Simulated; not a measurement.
# SiAl2, PBE: a self-consistent calculation at fixed positions

Program: an electronic-structure code (development build), plane waves with its own PAW datasets. The cell is a known structure type with other elements put in, at an estimated volume. It was generated, and needn't be a real material.

## Input

Lengths are in Å, energies in eV and positions fractional. Keys for the starting density, mixing and convergence are left out.

```yaml
crystal:
  lattice:
    - [3.163599, 0.0, 0.0]
    - [-1.581799, 2.739757, 0.0]
    - [0.0, 0.0, 4.830284]
  atoms:
    - { symbol: Si, position: [0.0, 0.0, 0.0] }
    - { symbol: Al, position: [0.6667, 0.3333, 0.2639] }
    - { symbol: Al, position: [0.3333, 0.6667, 0.7361] }
kpoints:
  mp_grid: { grid: [7, 7, 4], shift: [0.0, 0.0, 0.5] }
magnetization:
  spin_polarized: false
scf:
  occupations: { method: fermi_dirac }
  lower_state_search: "off"
hamiltonian:
  pseudopotentials: { kind: paw }
  xc: pbe
basis:
  ecutwfc: 420
```

## Result

- Free energy: -1707.6490 eV per cell, -569.2163 eV per atom (its zero depends on the PAW datasets)
- Energy extrapolated to zero smearing: -1707.6309 eV per cell
- Valence electrons: 10
- k-points at the start of the run: 56
- Spin: not polarised

Electrons near each atom are the smooth valence density's integral over a sphere (radii in Å: Si 1.40, Al 1.40). The spheres may overlap, only waves up to 11 Å⁻¹ are summed, and the values aren't ionic charges.

| Atom | Electrons |
|---|---|
| Si 1 | 4.41 |
| Al 2 | 2.67 |
| Al 3 | 2.67 |

Long-wave Fourier components of the smooth valence density, as its integral over the cell times exp(-iG·r), in electrons:

| h k l | d, Å | Re | Im |
|---|---|---|---|
| 0 0 1 | 4.830 | 2.32 | 0.00 |
| 0 1 0 | 2.740 | 0.58 | 0.00 |
| 1 0 0 | 2.740 | 0.58 | 0.00 |
| 1 -1 0 | 2.740 | 0.58 | 0.00 |
| 0 0 2 | 2.415 | 0.35 | 0.00 |
| 0 1 1 | 2.383 | 0.33 | 0.00 |
| 0 1 -1 | 2.383 | 0.55 | 0.00 |
| 1 0 1 | 2.383 | 0.55 | 0.00 |
| 1 0 -1 | 2.383 | 0.33 | 0.00 |
| 1 -1 1 | 2.383 | 0.33 | 0.00 |
| 1 -1 -1 | 2.383 | 0.55 | 0.00 |
| 0 1 2 | 1.812 | -0.42 | 0.00 |
| 0 1 -2 | 1.812 | -0.18 | 0.00 |
| 1 0 2 | 1.812 | -0.18 | 0.00 |

This state isn't known to be the ground state.
